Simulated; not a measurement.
# LiBr6PrCs2, PBE: a self-consistent calculation at fixed positions

Program: an electronic-structure code (development build), plane waves with its own PAW datasets. The cell is a known structure type with other elements put in, at an estimated volume. It was generated, and needn't be a real material.

## Input

Lengths are in Å, energies in eV and positions fractional. Keys for the starting density, mixing and convergence are left out.

```yaml
crystal:
  lattice:
    - [0.0, 5.56316423, 5.56316423]
    - [5.56316423, 0.0, 5.56316423]
    - [5.56316423, 5.56316423, 0.0]
  atoms:
    - { symbol: Li, position: [0.5, 0.5, 0.5] }
    - { symbol: Br, position: [0.7554, 0.2446, 0.2446] }
    - { symbol: Br, position: [0.2446, 0.7554, 0.2446] }
    - { symbol: Br, position: [0.2446, 0.7554, 0.7554] }
    - { symbol: Br, position: [0.7554, 0.2446, 0.7554] }
    - { symbol: Br, position: [0.2446, 0.2446, 0.7554] }
    - { symbol: Br, position: [0.7554, 0.7554, 0.2446] }
    - { symbol: Pr, position: [0.0, 0.0, 0.0], spin: 2.0 }
    - { symbol: Cs, position: [0.25, 0.25, 0.25] }
    - { symbol: Cs, position: [0.75, 0.75, 0.75] }
kpoints:
  mp_grid: { grid: [3, 3, 3], shift: [0.0, 0.0, 0.0] }
magnetization:
  spin_polarized: true
scf:
  occupations: { method: cold, width: 0.0113 }
hamiltonian:
  pseudopotentials: { kind: paw }
  xc: pbe
basis:
  ecutwfc: 420
```

## Result

- Free energy: -35197.5215 eV per cell, -3519.7522 eV per atom (its zero depends on the PAW datasets)
- Energy extrapolated to zero smearing: -35197.5215 eV per cell
- Valence electrons: 76
- k-points at the start of the run: 14 (the crystal's symmetry wasn't imposed)
- Spin: collinear
- Total spin moment of the cell: about 2.0 μB

Electrons near each atom are the smooth valence density's integral over a sphere (radii in Å: Li 1.40, Br 1.40, Pr 1.40, Cs 1.40). The spheres may overlap, only waves up to 11 Å⁻¹ are summed, and the values aren't ionic charges. The spin moments are the program's own, from other spheres that don't overlap.

| Atom | Electrons | Spin moment, μB |
|---|---|---|
| Li 1 | 2.39 | 0.00 |
| Br 2 | 6.15 | -0.01 |
| Br 3 | 6.15 | -0.01 |
| Br 4 | 6.15 | -0.01 |
| Br 5 | 6.15 | -0.01 |
| Br 6 | 6.15 | -0.01 |
| Br 7 | 6.15 | -0.01 |
| Pr 8 | 10.59 | 1.96 |
| Cs 9 | 6.68 | 0.00 |
| Cs 10 | 6.68 | 0.00 |

Long-wave Fourier components of the smooth valence density, as its integral over the cell times exp(-iG·r), in electrons:

| h k l | d, Å | Re | Im |
|---|---|---|---|
| 0 0 1 | 6.424 | 9.13 | 0.00 |
| 0 1 0 | 6.424 | 9.13 | 0.00 |
| 1 0 0 | 6.424 | 9.13 | 0.00 |
| 1 1 1 | 6.424 | 9.13 | 0.00 |
| 0 1 1 | 5.563 | 10.6 | 0.00 |
| 1 0 1 | 5.563 | 10.6 | 0.00 |
| 1 1 0 | 5.563 | 10.6 | 0.00 |
| 0 1 -1 | 3.934 | 10.3 | 0.00 |
| 1 0 -1 | 3.934 | 10.3 | 0.00 |
| 1 1 2 | 3.934 | 10.3 | 0.00 |
| 1 2 1 | 3.934 | 10.3 | 0.00 |
| 1 -1 0 | 3.934 | 10.3 | 0.00 |
| 2 1 1 | 3.934 | 10.3 | 0.00 |
| 0 1 2 | 3.355 | 4.39 | 0.00 |

This state isn't known to be the ground state. An open f shell has many self-consistent states, and a run often ends in a higher one.
